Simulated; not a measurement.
# Nb16C16, a composed functional: a self-consistent calculation at fixed positions

Program: an electronic-structure code (development build), plane waves with its own PAW datasets. The cell is disordered. It was generated, and needn't be a real material.

## Input

Lengths are in Å, energies in eV and positions fractional. Keys for the starting density, mixing and convergence are left out.

```yaml
crystal:
  lattice:
    - [5.994622, 0.020802, 0.033942]
    - [0.046975, 7.038416, 0.828241]
    - [-0.83686, -0.332084, 9.241422]
  atoms:
    - { symbol: Nb, position: [0.187871, 0.685993, 0.820182] }
    - { symbol: Nb, position: [0.731543, 0.366305, 0.757547] }
    - { symbol: Nb, position: [0.62776, 0.406057, 0.404762] }
    - { symbol: Nb, position: [0.390634, 0.542358, 0.604519] }
    - { symbol: Nb, position: [0.51684, 0.604163, 0.14597] }
    - { symbol: Nb, position: [0.39553, 0.836175, 0.393648] }
    - { symbol: Nb, position: [0.02837, 0.326045, 0.557521] }
    - { symbol: Nb, position: [0.280619, 0.931249, 0.103726] }
    - { symbol: Nb, position: [0.453879, 0.987229, 0.843258] }
    - { symbol: Nb, position: [0.010191, 0.940868, 0.565832] }
    - { symbol: Nb, position: [0.750519, 0.03237, 0.149832] }
    - { symbol: Nb, position: [0.274666, 0.314773, 0.048193] }
    - { symbol: Nb, position: [0.898063, 0.973203, 0.83975] }
    - { symbol: Nb, position: [0.82284, 0.741616, 0.342134] }
    - { symbol: Nb, position: [0.136344, 0.151898, 0.30302] }
    - { symbol: Nb, position: [0.929665, 0.695338, 0.063816] }
    - { symbol: C, position: [0.953197, 0.185982, 0.994485] }
    - { symbol: C, position: [0.645003, 0.10586, 0.648593] }
    - { symbol: C, position: [0.159587, 0.155878, 0.755654] }
    - { symbol: C, position: [0.587062, 0.297013, 0.190977] }
    - { symbol: C, position: [0.087267, 0.392586, 0.817788] }
    - { symbol: C, position: [0.395794, 0.297786, 0.832111] }
    - { symbol: C, position: [0.798147, 0.647845, 0.838982] }
    - { symbol: C, position: [0.127685, 0.599403, 0.277842] }
    - { symbol: C, position: [0.651479, 0.735195, 0.680678] }
    - { symbol: C, position: [0.825792, 0.147758, 0.411311] }
    - { symbol: C, position: [0.937635, 0.422883, 0.963736] }
    - { symbol: C, position: [0.661574, 0.465122, 0.970302] }
    - { symbol: C, position: [0.114228, 0.678037, 0.482876] }
    - { symbol: C, position: [0.392386, 0.214864, 0.666229] }
    - { symbol: C, position: [0.672389, 0.193253, 0.947986] }
    - { symbol: C, position: [0.862998, 0.629385, 0.571666] }
kpoints:
  mp_grid: { grid: [3, 3, 2], shift: [0.0, 0.5, 0.0] }
magnetization:
  spin_polarized: false
scf:
  occupations: { method: fermi_dirac }
  lower_state_search: "off"
hamiltonian:
  pseudopotentials: { kind: paw }
  xc: { exchange: r2scan, correlation: pbesol }
basis:
  ecutwfc: 500
```

## Result

- Free energy: -77131.0405 eV per cell, -2410.3450 eV per atom (its zero depends on the PAW datasets)
- Energy extrapolated to zero smearing: -77130.7373 eV per cell
- Valence electrons: 272
- k-points at the start of the run: 10
- Spin: not polarised

Electrons near each atom are the smooth valence density's integral over a sphere (radii in Å: Nb 1.40, C 1.06). The spheres may overlap, only waves up to 11 Å⁻¹ are summed, and the values aren't ionic charges.

| Atom | Electrons |
|---|---|
| Nb 1 | 11.63 |
| Nb 2 | 12.16 |
| Nb 3 | 11.66 |
| Nb 4 | 11.95 |
| Nb 5 | 11.71 |
| Nb 6 | 11.50 |
| Nb 7 | 11.76 |
| Nb 8 | 11.66 |
| Nb 9 | 11.85 |
| Nb 10 | 11.65 |
| Nb 11 | 11.73 |
| Nb 12 | 11.80 |
| Nb 13 | 11.88 |
| Nb 14 | 11.99 |
| Nb 15 | 11.56 |
| Nb 16 | 11.79 |
| C 17 | 4.13 |
| C 18 | 3.73 |
| C 19 | 4.03 |
| C 20 | 3.81 |
| C 21 | 4.00 |
| C 22 | 4.00 |
| C 23 | 3.92 |
| C 24 | 3.51 |
| C 25 | 3.67 |
| C 26 | 3.84 |
| C 27 | 4.20 |
| C 28 | 3.85 |
| C 29 | 4.05 |
| C 30 | 4.05 |
| C 31 | 4.06 |
| C 32 | 3.77 |

Long-wave Fourier components of the smooth valence density, as its integral over the cell times exp(-iG·r), in electrons:

| h k l | d, Å | Re | Im |
|---|---|---|---|
| 0 0 1 | 9.221 | 8.50 | 7.10 |
| 0 1 0 | 7.063 | 0.84 | 1.62 |
| 1 0 0 | 5.972 | 10.6 | 3.69 |
| 0 1 1 | 5.841 | 21.9 | -8.98 |
| 0 1 -1 | 5.399 | -2.55 | 2.18 |
| 1 0 -1 | 5.221 | -6.92 | -7.30 |
| 1 0 1 | 4.827 | -4.05 | 5.65 |
| 0 0 2 | 4.611 | -1.54 | 0.67 |
| 1 1 0 | 4.601 | 14.2 | -2.19 |
| 1 -1 0 | 4.521 | 10.9 | -8.02 |
| 1 -1 -1 | 4.262 | -4.75 | 7.66 |
| 1 1 -1 | 4.138 | -3.14 | 8.34 |
| 1 1 1 | 4.096 | -24.2 | 14.0 |
| 0 1 2 | 4.013 | -12.3 | 6.95 |

This state isn't known to be the ground state.
